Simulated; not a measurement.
# IrSb2, LDA with spin-orbit coupling: a self-consistent calculation at fixed positions

Program: an electronic-structure code (development build), plane waves with its own PAW datasets. The cell is a known structure type with other elements put in, then strained and with its atoms displaced. It was generated, and needn't be a real material.

## Input

Lengths are in Å, energies in eV and positions fractional. Keys for the starting density, mixing and convergence are left out.

```yaml
crystal:
  lattice:
    - [3.42233, 2.117548, -0.037013]
    - [3.424983, -2.121876, 0.016851]
    - [0.010844, 0.061957, -4.797669]
  atoms:
    - { symbol: Ir, position: [0.02715, 0.985028, 0.004245], spin: 1, spin_axis: [0.00226, 0.01291, -0.99991] }
    - { symbol: Sb, position: [0.68595, 0.682752, 0.701243] }
    - { symbol: Sb, position: [0.301357, 0.316877, 0.278413] }
kpoints:
  mp_grid: { grid: [5, 5, 4], shift: [0.5, 0.0, 0.5] }
magnetization:
  noncollinear: true
  spin_orbit: true
scf:
  occupations: { method: fermi_dirac }
hamiltonian:
  pseudopotentials: { kind: paw_fr }
  xc: lda
basis:
  ecutwfc: 420
```

## Result

- Free energy: -24369.7484 eV per cell, -8123.2495 eV per atom (its zero depends on the PAW datasets)
- Energy extrapolated to zero smearing: -24369.7090 eV per cell
- Valence electrons: 47
- k-points at the start of the run: 100
- Spin: spinor wavefunctions, with every site's spin moment under 0.01 μB

Electrons near each atom are the smooth valence density's integral over a sphere (radii in Å: Ir 1.40, Sb 1.40). The spheres may overlap, only waves up to 11 Å⁻¹ are summed, and the values aren't ionic charges.

| Atom | Electrons |
|---|---|
| Ir 1 | 16.05 |
| Sb 2 | 13.11 |
| Sb 3 | 13.21 |

Long-wave Fourier components of the smooth valence density, as the integral over the cell of the density times exp(-iG·r), in electrons:

| h k l | d, Å | Re | Im |
|---|---|---|---|
| 0 0 1 | 4.796 | 8.00 | -0.73 |
| 0 1 0 | 3.606 | 3.33 | 1.09 |
| 1 0 0 | 3.602 | 4.32 | -2.29 |
| 1 1 0 | 3.424 | -2.62 | -1.44 |
| 1 0 1 | 2.915 | -4.63 | -3.40 |
| 0 1 -1 | 2.909 | 26.5 | 0.10 |
| 0 1 1 | 2.856 | -3.88 | -0.23 |
| 1 0 -1 | 2.847 | 26.1 | -1.78 |
| 1 1 1 | 2.793 | 23.2 | 0.51 |
| 1 1 -1 | 2.780 | 0.65 | -0.28 |
| 0 0 2 | 2.398 | -5.02 | -2.04 |
| 1 -1 0 | 2.119 | 18.6 | -1.17 |
| 1 0 2 | 2.019 | 14.4 | 0.18 |
| 0 1 -2 | 2.015 | 4.89 | 0.94 |

This state isn't known to be the ground state.
